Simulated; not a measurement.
# Ru4Si2Mg2S8, PBE: a self-consistent calculation at fixed positions

Program: an electronic-structure code (development build), plane waves with its own PAW datasets. The cell is a known structure type with other elements put in, at an estimated volume. It was generated, and needn't be a real material.

## Input

Lengths are in Å, energies in eV and positions fractional. Keys for the starting density, mixing and convergence are left out.

```yaml
crystal:
  lattice:
    - [7.685694, 0.0, 0.0]
    - [0.0, 6.552605, 0.0]
    - [0.0, 0.0, 6.279241]
  atoms:
    - { symbol: Ru, position: [0.25258, 0.17753, 0.4935] }
    - { symbol: Ru, position: [0.24742, 0.82247, 0.9935] }
    - { symbol: Ru, position: [0.74742, 0.17753, 0.4935] }
    - { symbol: Ru, position: [0.75258, 0.82247, 0.9935] }
    - { symbol: Si, position: [0.0, 0.3227, 0.0001] }
    - { symbol: Si, position: [0.5, 0.6773, 0.5001] }
    - { symbol: Mg, position: [0.0, 0.6544, 0.5008] }
    - { symbol: Mg, position: [0.5, 0.3456, 0.0008] }
    - { symbol: S, position: [0.2286, 0.1643, 0.121] }
    - { symbol: S, position: [0.2714, 0.8357, 0.621] }
    - { symbol: S, position: [0.7714, 0.1643, 0.121] }
    - { symbol: S, position: [0.7286, 0.8357, 0.621] }
    - { symbol: S, position: [0.0, 0.3083, 0.6574] }
    - { symbol: S, position: [0.5, 0.6917, 0.1574] }
    - { symbol: S, position: [0.0, 0.6368, 0.1078] }
    - { symbol: S, position: [0.5, 0.3632, 0.6078] }
kpoints:
  mp_grid: { grid: [3, 3, 3], shift: [0.5, 0.5, 0.0] }
magnetization:
  spin_polarized: false
scf:
  occupations: { method: fermi_dirac }
  lower_state_search: "off"
hamiltonian:
  pseudopotentials: { kind: paw }
  xc: pbe
basis:
  ecutwfc: 420
```

## Result

- Free energy: -35853.9354 eV per cell, -2240.8710 eV per atom (its zero depends on the PAW datasets)
- Energy extrapolated to zero smearing: -35853.7536 eV per cell
- Valence electrons: 140
- k-points at the start of the run: 8
- Spin: not polarised

Electrons near each atom are the smooth valence density's integral over a sphere (radii in Å: Ru 1.40, Si 1.40, Mg 1.40, S 1.32). The spheres may overlap, only waves up to 11 Å⁻¹ are summed, and the values aren't ionic charges.

| Atom | Electrons |
|---|---|
| Ru 1 | 15.16 |
| Ru 2 | 15.16 |
| Ru 3 | 15.16 |
| Ru 4 | 15.16 |
| Si 5 | 3.93 |
| Si 6 | 3.93 |
| Mg 7 | 8.99 |
| Mg 8 | 8.99 |
| S 9 | 5.59 |
| S 10 | 5.59 |
| S 11 | 5.59 |
| S 12 | 5.59 |
| S 13 | 5.63 |
| S 14 | 5.63 |
| S 15 | 5.60 |
| S 16 | 5.60 |

Long-wave Fourier components of the smooth valence density, as its integral over the cell times exp(-iG·r), in electrons:

| h k l | d, Å | Re | Im |
|---|---|---|---|
| 0 1 0 | 6.553 | 12.4 | 0.00 |
| 1 1 0 | 4.986 | 0.00 | 6.70 |
| 1 -1 0 | 4.986 | 0.00 | -6.70 |
| 1 0 1 | 4.863 | -7.49 | 0.33 |
| 1 0 -1 | 4.863 | -7.49 | -0.33 |
| 0 1 1 | 4.534 | -1.34 | 26.8 |
| 0 1 -1 | 4.534 | 1.34 | 26.8 |
| 1 1 1 | 3.905 | 6.11 | 0.06 |
| 1 1 -1 | 3.905 | 6.11 | -0.06 |
| 1 -1 1 | 3.905 | 6.11 | 0.06 |
| 1 -1 -1 | 3.905 | 6.11 | -0.06 |
| 2 0 0 | 3.843 | -27.0 | 0.00 |
| 2 1 0 | 3.315 | -40.0 | 0.00 |
| 2 -1 0 | 3.315 | -40.0 | 0.00 |

This state isn't known to be the ground state.
